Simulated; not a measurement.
# P2Ni2Eu, PBE: a self-consistent calculation at fixed positions

Program: an electronic-structure code (development build), plane waves with its own PAW datasets. The cell is a known structure type with other elements put in, then strained and with its atoms displaced. It was generated, and needn't be a real material.

## Input

Lengths are in Å, energies in eV and positions fractional. Keys for the starting density, mixing and convergence are left out.

```yaml
crystal:
  lattice:
    - [0.012263, 4.258182, 0.07574]
    - [4.227254, 0.012263, -0.10997]
    - [2.245766, 2.048437, -5.013732]
  atoms:
    - { symbol: P, position: [0.392901, 0.449132, 0.184029] }
    - { symbol: P, position: [0.605605, 0.609535, 0.792843] }
    - { symbol: Ni, position: [0.774891, 0.211747, 0.458801] }
    - { symbol: Ni, position: [0.319224, 0.839305, 0.482197] }
    - { symbol: Eu, position: [0.041825, 0.940865, 0.964972] }
kpoints:
  mp_grid: { grid: [5, 5, 4], shift: [0.0, 0.0, 0.0] }
magnetization:
  spin_polarized: false
scf:
  occupations: { method: fermi_dirac }
  lower_state_search: "off"
hamiltonian:
  pseudopotentials: { kind: paw }
  xc: pbe
basis:
  ecutwfc: 420
```

## Result

- Free energy: -21952.9249 eV per cell, -4390.5850 eV per atom (its zero depends on the PAW datasets)
- Energy extrapolated to zero smearing: -21952.4765 eV per cell
- Valence electrons: 63
- k-points at the start of the run: 51
- Spin: not polarised

Electrons near each atom are the smooth valence density's integral over a sphere (radii in Å: P 1.39, Ni 1.38, Eu 1.40). The spheres may overlap, only waves up to 11 Å⁻¹ are summed, and the values aren't ionic charges.

| Atom | Electrons |
|---|---|
| P 1 | 4.97 |
| P 2 | 4.92 |
| Ni 3 | 17.48 |
| Ni 4 | 17.52 |
| Eu 5 | 14.79 |

Long-wave Fourier components of the smooth valence density, as the integral over the cell of the density times exp(-iG·r), in electrons:

| h k l | d, Å | Re | Im |
|---|---|---|---|
| 0 0 1 | 4.989 | -16.3 | -2.84 |
| 1 0 0 | 3.966 | 3.01 | -1.87 |
| 0 1 1 | 3.963 | -8.26 | 6.80 |
| 1 0 1 | 3.866 | 13.4 | -1.60 |
| 0 1 0 | 3.819 | 17.8 | 3.27 |
| 1 1 1 | 3.009 | -8.80 | 8.74 |
| 1 -1 0 | 2.987 | -15.0 | -1.51 |
| 0 1 2 | 2.681 | 20.0 | 9.02 |
| 1 0 -1 | 2.667 | 9.88 | -4.83 |
| 1 -1 -1 | 2.635 | 28.7 | -13.9 |
| 1 1 2 | 2.590 | 27.1 | 2.63 |
| 1 0 2 | 2.577 | 1.44 | 0.97 |
| 1 1 0 | 2.563 | 28.4 | -8.73 |
| 0 1 -1 | 2.550 | 0.76 | 3.91 |

This state isn't known to be the ground state. Spin polarisation was switched off, and a magnetic state may lie much lower.
